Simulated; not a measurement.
# Pd12Tm, r2SCAN: a self-consistent calculation at fixed positions

Program: an electronic-structure code (development build), plane waves with its own PAW datasets. The system is an isolated atom, molecule or cluster in a periodic box.

## Input

Lengths are in Å, energies in eV and positions fractional. Keys for the starting density, mixing and convergence are left out.

```yaml
crystal:
  lattice:
    - [12.828246, 0.0, 0.0]
    - [0.0, 12.383726, 0.0]
    - [0.0, 0.0, 12.664536]
  atoms:
    - { symbol: Pd, position: [0.428886032, 0.547173264, 0.301678825] }
    - { symbol: Pd, position: [0.370986564, 0.363607319, 0.400454736] }
    - { symbol: Pd, position: [0.631263229, 0.498169716, 0.332922282] }
    - { symbol: Pd, position: [0.571087428, 0.308519603, 0.422560755] }
    - { symbol: Pd, position: [0.297828887, 0.557718335, 0.468384839] }
    - { symbol: Pd, position: [0.556292762, 0.682132179, 0.406642168] }
    - { symbol: Pd, position: [0.429553636, 0.691480397, 0.565260615] }
    - { symbol: Pd, position: [0.438606, 0.318309216, 0.595226715] }
    - { symbol: Pd, position: [0.364755667, 0.507890738, 0.665865777] }
    - { symbol: Pd, position: [0.702171113, 0.447025321, 0.532156901] }
    - { symbol: Pd, position: [0.630532951, 0.641475972, 0.601234674] }
    - { symbol: Pd, position: [0.569124435, 0.456030456, 0.698321175] }
    - { symbol: Tm, position: [0.500674856, 0.49562459, 0.498599921] }
kpoints:
  mp_grid: { grid: [1, 1, 1], shift: [0.0, 0.0, 0.0] }
magnetization:
  spin_polarized: false
scf:
  occupations: { method: gaussian, width: 0.0128 }
  lower_state_search: standard
hamiltonian:
  pseudopotentials: { kind: paw }
  xc: r2scan
basis:
  ecutwfc: 500
```

## Result

- Free energy: -96732.3156 eV per cell, -7440.9474 eV per atom (its zero depends on the PAW datasets)
- Energy extrapolated to zero smearing: -96732.3078 eV per cell
- Valence electrons: 239
- k-points at the start of the run: 1
- Spin: not polarised

Electrons near each atom are the smooth valence density's integral over a sphere (radii in Å: Pd 1.40, Tm 1.40). The spheres may overlap, only waves up to 11 Å⁻¹ are summed, and the values aren't ionic charges.

| Atom | Electrons |
|---|---|
| Pd 1 | 17.19 |
| Pd 2 | 17.23 |
| Pd 3 | 17.21 |
| Pd 4 | 17.19 |
| Pd 5 | 17.19 |
| Pd 6 | 17.25 |
| Pd 7 | 17.22 |
| Pd 8 | 17.22 |
| Pd 9 | 17.18 |
| Pd 10 | 17.18 |
| Pd 11 | 17.17 |
| Pd 12 | 17.18 |
| Tm 13 | 21.33 |

Long-wave Fourier components of the smooth valence density, as its integral over the cell times exp(-iG·r), in electrons:

| h k l | d, Å | Re | Im |
|---|---|---|---|
| 1 0 0 | 12.828 | -177 | -0.74 |
| 0 0 1 | 12.665 | -174 | -1.09 |
| 0 1 0 | 12.384 | -174 | 1.26 |
| 1 0 1 | 9.012 | 126 | 2.15 |
| 1 0 -1 | 9.012 | 126 | -0.62 |
| 1 1 0 | 8.910 | 123 | -0.03 |
| 1 -1 0 | 8.910 | 124 | 1.21 |
| 0 1 1 | 8.854 | 120 | -0.59 |
| 0 1 -1 | 8.854 | 123 | -1.73 |
| 1 1 1 | 7.287 | -83.1 | -1.52 |
| 1 1 -1 | 7.287 | -83.5 | 1.86 |
| 1 -1 1 | 7.287 | -79.8 | -1.03 |
| 1 -1 -1 | 7.287 | -85.8 | -1.24 |
| 2 0 0 | 6.414 | 54.1 | 0.70 |

This state isn't known to be the ground state.
